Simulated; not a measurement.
# Y2O8In2, LDA: a self-consistent calculation at fixed positions

Program: an electronic-structure code (development build), plane waves with its own PAW datasets. The cell is a known structure type with other elements put in, then strained and with its atoms displaced. It was generated, and needn't be a real material.

## Input

Lengths are in Å, energies in eV and positions fractional. Keys for the starting density, mixing and convergence are left out.

```yaml
crystal:
  lattice:
    - [5.284053, 0.016778, 0.005774]
    - [0.017262, 5.586465, 0.069432]
    - [-0.567103, 0.062871, 5.218697]
  atoms:
    - { symbol: "Y", position: [0.249458, 0.778436, 0.043849] }
    - { symbol: "Y", position: [0.753192, 0.237988, 0.015923] }
    - { symbol: O, position: [0.508601, 0.428059, 0.265475] }
    - { symbol: O, position: [0.004821, 0.427825, 0.727165] }
    - { symbol: O, position: [0.52461, 0.574636, 0.708987] }
    - { symbol: O, position: [0.979717, 0.587391, 0.2557] }
    - { symbol: In, position: [0.239084, 0.27603, 0.474709] }
    - { symbol: In, position: [0.769351, 0.727933, 0.514534] }
    - { symbol: O, position: [0.077384, 0.076212, 0.2398] }
    - { symbol: O, position: [0.437655, 0.074745, 0.74368] }
    - { symbol: O, position: [0.867438, 0.92689, 0.789738] }
    - { symbol: O, position: [0.588751, 0.936784, 0.225924] }
kpoints:
  mp_grid: { grid: [4, 3, 4], shift: [0.0, 0.0, 0.0] }
magnetization:
  spin_polarized: false
scf:
  occupations: { method: tetrahedron }
  lower_state_search: "off"
hamiltonian:
  pseudopotentials: { kind: paw }
  xc: lda
basis:
  ecutwfc: 420
```

## Result

- Free energy: -22846.4515 eV per cell, -1903.8710 eV per atom (its zero depends on the PAW datasets)
- Valence electrons: 96
- k-points at the start of the run: 26
- Spin: not polarised

Electrons near each atom are the smooth valence density's integral over a sphere (radii in Å: Y 1.40, O 0.95, In 1.40). The spheres may overlap, only waves up to 11 Å⁻¹ are summed, and the values aren't ionic charges.

| Atom | Electrons |
|---|---|
| Y 1 | 9.01 |
| Y 2 | 9.14 |
| O 3 | 5.56 |
| O 4 | 5.51 |
| O 5 | 5.51 |
| O 6 | 5.61 |
| In 7 | 12.20 |
| In 8 | 12.32 |
| O 9 | 5.77 |
| O 10 | 5.52 |
| O 11 | 5.61 |
| O 12 | 5.63 |

Long-wave Fourier components of the smooth valence density, as its integral over the cell times exp(-iG·r), in electrons:

| h k l | d, Å | Re | Im |
|---|---|---|---|
| 0 1 0 | 5.585 | -0.71 | -0.04 |
| 1 0 0 | 5.254 | 1.04 | 4.01 |
| 0 0 1 | 5.218 | -5.22 | -4.16 |
| 1 0 -1 | 3.918 | 4.53 | 2.71 |
| 0 1 1 | 3.861 | 7.75 | -0.29 |
| 1 1 0 | 3.844 | -10.9 | 0.81 |
| 1 -1 0 | 3.810 | 8.53 | -0.41 |
| 0 1 -1 | 3.767 | 9.47 | 0.74 |
| 1 0 1 | 3.519 | -4.21 | -0.20 |
| 1 -1 -1 | 3.226 | -23.1 | 0.07 |
| 1 1 -1 | 3.189 | 25.6 | 4.01 |
| 1 1 1 | 3.008 | 24.8 | -2.97 |
| 1 -1 1 | 2.947 | -26.6 | 0.92 |
| 0 2 0 | 2.792 | -2.65 | 0.25 |

This state isn't known to be the ground state.
